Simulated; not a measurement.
# Al8Au8, r2SCAN: a self-consistent calculation at fixed positions

Program: an electronic-structure code (development build), plane waves with its own PAW datasets. The cell is a slab in vacuum. It was generated, and needn't be a real material.

## Input

Lengths are in Å, energies in eV and positions fractional. Keys for the starting density, mixing and convergence are left out.

```yaml
crystal:
  lattice:
    - [6.32751, 0.0, 0.0]
    - [-0.151858, 6.454199, 0.0]
    - [0.0, 0.0, 15.928508]
  atoms:
    - { symbol: Al, position: [0.91944, 0.313339, 0.050044] }
    - { symbol: Al, position: [0.9036, 0.32856, 0.260451] }
    - { symbol: Al, position: [0.085574, 0.682523, 0.160453] }
    - { symbol: Al, position: [0.068123, 0.700157, 0.365915] }
    - { symbol: Au, position: [0.311709, 0.469572, 0.053245] }
    - { symbol: Au, position: [0.297659, 0.48162, 0.259605] }
    - { symbol: Au, position: [0.682351, 0.520739, 0.160093] }
    - { symbol: Au, position: [0.683669, 0.544288, 0.362202] }
    - { symbol: Au, position: [0.176305, 0.007764, 0.049249] }
    - { symbol: Au, position: [0.181413, 0.004905, 0.250638] }
    - { symbol: Au, position: [0.803116, 0.997521, 0.153709] }
    - { symbol: Au, position: [0.797585, 0.993371, 0.361697] }
    - { symbol: Al, position: [0.558595, 0.819015, 0.055957] }
    - { symbol: Al, position: [0.545441, 0.822957, 0.25703] }
    - { symbol: Al, position: [0.466452, 0.181757, 0.160199] }
    - { symbol: Al, position: [0.443763, 0.184965, 0.356721] }
kpoints:
  mp_grid: { grid: [3, 3, 1], shift: [0.5, 0.5, 0.0] }
magnetization:
  spin_polarized: false
scf:
  occupations: { method: fermi_dirac, width: 0.0706 }
  lower_state_search: "off"
hamiltonian:
  pseudopotentials: { kind: paw }
  xc: r2scan
basis:
  ecutwfc: 500
```

## Result

- Free energy: -109630.9006 eV per cell, -6851.9313 eV per atom (its zero depends on the PAW datasets)
- Energy extrapolated to zero smearing: -109630.8447 eV per cell
- Valence electrons: 176
- k-points at the start of the run: 5
- Spin: not polarised

Electrons near each atom are the smooth valence density's integral over a sphere (radii in Å: Al 1.40, Au 1.40). The spheres may overlap, only waves up to 11 Å⁻¹ are summed, and the values aren't ionic charges.

| Atom | Electrons |
|---|---|
| Al 1 | 1.90 |
| Al 2 | 2.16 |
| Al 3 | 2.18 |
| Al 4 | 1.92 |
| Au 5 | 17.85 |
| Au 6 | 18.08 |
| Au 7 | 18.11 |
| Au 8 | 17.90 |
| Au 9 | 17.83 |
| Au 10 | 18.07 |
| Au 11 | 18.14 |
| Au 12 | 17.91 |
| Al 13 | 1.98 |
| Al 14 | 2.30 |
| Al 15 | 2.29 |
| Al 16 | 1.97 |

Long-wave Fourier components of the smooth valence density, as its integral over the cell times exp(-iG·r), in electrons:

| h k l | d, Å | Re | Im |
|---|---|---|---|
| 0 0 1 | 15.928 | 35.0 | -125 |
| 0 0 2 | 7.964 | -30.3 | -18.6 |
| 0 1 0 | 6.454 | 1.40 | 1.38 |
| 1 0 0 | 6.326 | -0.78 | 1.10 |
| 0 1 1 | 5.982 | 4.03 | -6.14 |
| 0 1 -1 | 5.982 | -0.81 | -5.65 |
| 1 0 1 | 5.879 | 10.6 | -28.2 |
| 1 0 -1 | 5.879 | -7.03 | -30.4 |
| 0 0 3 | 5.309 | 19.4 | -18.6 |
| 0 1 2 | 5.014 | -3.53 | -3.75 |
| 0 1 -2 | 5.014 | 6.28 | -1.10 |
| 1 0 2 | 4.953 | -15.9 | -10.7 |
| 1 0 -2 | 4.953 | 17.4 | -8.25 |
| 1 -1 0 | 4.572 | 51.6 | 3.48 |

This state isn't known to be the ground state.
